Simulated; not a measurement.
# F8Li4Cs4, r2SCAN: a self-consistent calculation at fixed positions

Program: an electronic-structure code (development build), plane waves with its own PAW datasets. The cell is a known structure type with other elements put in, at an estimated volume, with no exact symmetry. It was generated, and needn't be a real material.

## Input

Lengths are in Å, energies in eV and positions fractional. Keys for the starting density, mixing and convergence are left out.

```yaml
crystal:
  lattice:
    - [5.96546802, -0.2212333, -0.08334077]
    - [3.19697314, -5.62782018, -0.18489442]
    - [0.22820378, -0.20553738, -7.93696808]
  atoms:
    - { symbol: F, position: [0.656607, 0.679266, 0.745543] }
    - { symbol: F, position: [0.347398, 0.330604, 0.244709] }
    - { symbol: Li, position: [0.453756, 0.585714, 0.641126] }
    - { symbol: Li, position: [0.961814, 0.580315, 0.861277] }
    - { symbol: Li, position: [0.538874, 0.41437, 0.362917] }
    - { symbol: Li, position: [0.03642, 0.429744, 0.139026] }
    - { symbol: Cs, position: [0.660226, 0.182565, 0.922843] }
    - { symbol: Cs, position: [0.168093, 0.176411, 0.571544] }
    - { symbol: Cs, position: [0.346673, 0.819837, 0.068857] }
    - { symbol: Cs, position: [0.847106, 0.819801, 0.419904] }
    - { symbol: F, position: [0.157696, 0.70238, 0.749155] }
    - { symbol: F, position: [0.845302, 0.306528, 0.246997] }
    - { symbol: F, position: [0.591619, 0.297243, 0.575476] }
    - { symbol: F, position: [0.114937, 0.290644, 0.925053] }
    - { symbol: F, position: [0.407063, 0.703321, 0.4211] }
    - { symbol: F, position: [0.892085, 0.699705, 0.076371] }
kpoints:
  mp_grid: { grid: [4, 3, 3], shift: [0.0, 0.0, 0.0] }
magnetization:
  spin_polarized: false
scf:
  occupations: { method: fermi_dirac, width: 0.0188 }
  lower_state_search: "off"
hamiltonian:
  pseudopotentials: { kind: paw }
  xc: r2scan
basis:
  ecutwfc: 500
```

## Result

- Free energy: -30066.4316 eV per cell, -1879.1520 eV per atom (its zero depends on the PAW datasets)
- Energy extrapolated to zero smearing: -30066.4316 eV per cell
- Valence electrons: 104
- k-points at the start of the run: 19
- Spin: not polarised

Electrons near each atom are the smooth valence density's integral over a sphere (radii in Å: F 0.96, Li 1.40, Cs 1.40). The spheres may overlap, only waves up to 11 Å⁻¹ are summed, and the values aren't ionic charges.

| Atom | Electrons |
|---|---|
| F 1 | 6.74 |
| F 2 | 6.75 |
| Li 3 | 5.19 |
| Li 4 | 4.92 |
| Li 5 | 5.23 |
| Li 6 | 5.57 |
| Cs 7 | 6.72 |
| Cs 8 | 6.71 |
| Cs 9 | 6.72 |
| Cs 10 | 6.71 |
| F 11 | 6.75 |
| F 12 | 6.74 |
| F 13 | 6.78 |
| F 14 | 6.78 |
| F 15 | 6.78 |
| F 16 | 6.81 |

Long-wave Fourier components of the smooth valence density, as its integral over the cell times exp(-iG·r), in electrons:

| h k l | d, Å | Re | Im |
|---|---|---|---|
| 0 0 1 | 7.926 | 0.32 | -0.17 |
| 0 1 0 | 5.500 | -16.0 | 0.36 |
| 1 1 0 | 5.402 | 0.86 | 0.16 |
| 1 0 0 | 5.077 | -1.27 | -0.48 |
| 0 1 1 | 4.628 | -7.13 | 0.65 |
| 1 1 1 | 4.595 | -13.2 | -0.10 |
| 0 1 -1 | 4.417 | 6.93 | -1.28 |
| 1 1 -1 | 4.343 | -14.8 | -0.40 |
| 1 0 1 | 4.297 | 14.8 | -0.38 |
| 1 0 -1 | 4.254 | 13.1 | 0.39 |
| 0 0 2 | 3.963 | -1.21 | -0.39 |
| 0 1 2 | 3.294 | 9.94 | 0.16 |
| 1 1 2 | 3.292 | -2.31 | 0.30 |
| 1 2 0 | 3.230 | 1.97 | -0.58 |

This state isn't known to be the ground state.
